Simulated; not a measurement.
# Mo2Al2B2, r2SCAN0: a self-consistent calculation at fixed positions

Program: an electronic-structure code (development build), plane waves with its own PAW datasets. The cell is strained, with displaced atoms. It was generated, and needn't be a real material.

## Input

Lengths are in Å, energies in eV and positions fractional. Keys for the starting density, mixing and convergence are left out.

```yaml
crystal:
  lattice:
    - [3.223534, -0.014927, -0.025221]
    - [1.64425, -6.906321, -0.15886]
    - [0.024393, -0.064999, -3.150452]
  atoms:
    - { symbol: Mo, position: [0.404844, 0.180666, 0.748767], spin: 2.0 }
    - { symbol: Mo, position: [0.576292, 0.818397, 0.237176], spin: 2.0 }
    - { symbol: Al, position: [0.189866, 0.602377, 0.758603] }
    - { symbol: Al, position: [0.792244, 0.397321, 0.245177] }
    - { symbol: B, position: [0.96232, 0.071458, 0.262946] }
    - { symbol: B, position: [0.028185, 0.928844, 0.747512] }
kpoints:
  mp_grid: { grid: [6, 3, 6], shift: [0, 0, 0] }
magnetization:
  spin_polarized: true
scf:
  occupations: { method: fermi_dirac }
hamiltonian:
  pseudopotentials: { kind: paw }
  xc: r2scan0
basis:
  ecutwfc: 500
```

## Result

- Free energy: -11329.3264 eV per cell, -1888.2211 eV per atom (its zero depends on the PAW datasets)
- Energy extrapolated to zero smearing: -11329.3234 eV per cell
- Valence electrons: 40
- k-points at the start of the run: 56
- Spin: collinear
- Total spin moment of the cell: about 0.1 μB

Electrons near each atom are the smooth valence density's integral over a sphere (radii in Å: Mo 1.40, Al 1.40, B 1.15). The spheres may overlap, only waves up to 11 Å⁻¹ are summed, and the values aren't ionic charges. The spin moments are the program's own, from other spheres that don't overlap.

| Atom | Electrons | Spin moment, μB |
|---|---|---|
| Mo 1 | 12.96 | 0.07 |
| Mo 2 | 12.96 | 0.07 |
| Al 3 | 2.55 | 0.00 |
| Al 4 | 2.55 | 0.00 |
| B 5 | 3.21 | -0.01 |
| B 6 | 3.21 | -0.01 |

Long-wave Fourier components of the smooth valence density, as the integral over the cell of the density times exp(-iG·r), in electrons:

| h k l | d, Å | Re | Im |
|---|---|---|---|
| 0 1 0 | 6.894 | 11.4 | 0.02 |
| 0 2 0 | 3.447 | -8.92 | -0.07 |
| 0 0 1 | 3.148 | 0.51 | 0.03 |
| 1 1 0 | 3.145 | -10.1 | -0.73 |
| 1 0 0 | 3.132 | -10.6 | -0.72 |
| 0 1 1 | 2.910 | 12.0 | 0.72 |
| 0 1 -1 | 2.820 | -11.4 | 0.58 |
| 1 2 0 | 2.650 | 3.53 | 0.17 |
| 1 -1 0 | 2.628 | 2.73 | 0.11 |
| 0 2 1 | 2.374 | 7.08 | 0.47 |
| 0 3 0 | 2.298 | -9.96 | -0.09 |
| 0 2 -1 | 2.278 | -7.17 | 0.36 |
| 1 1 1 | 2.252 | -6.69 | -0.67 |
| 1 0 1 | 2.227 | 5.11 | 0.51 |

This state isn't known to be the ground state.
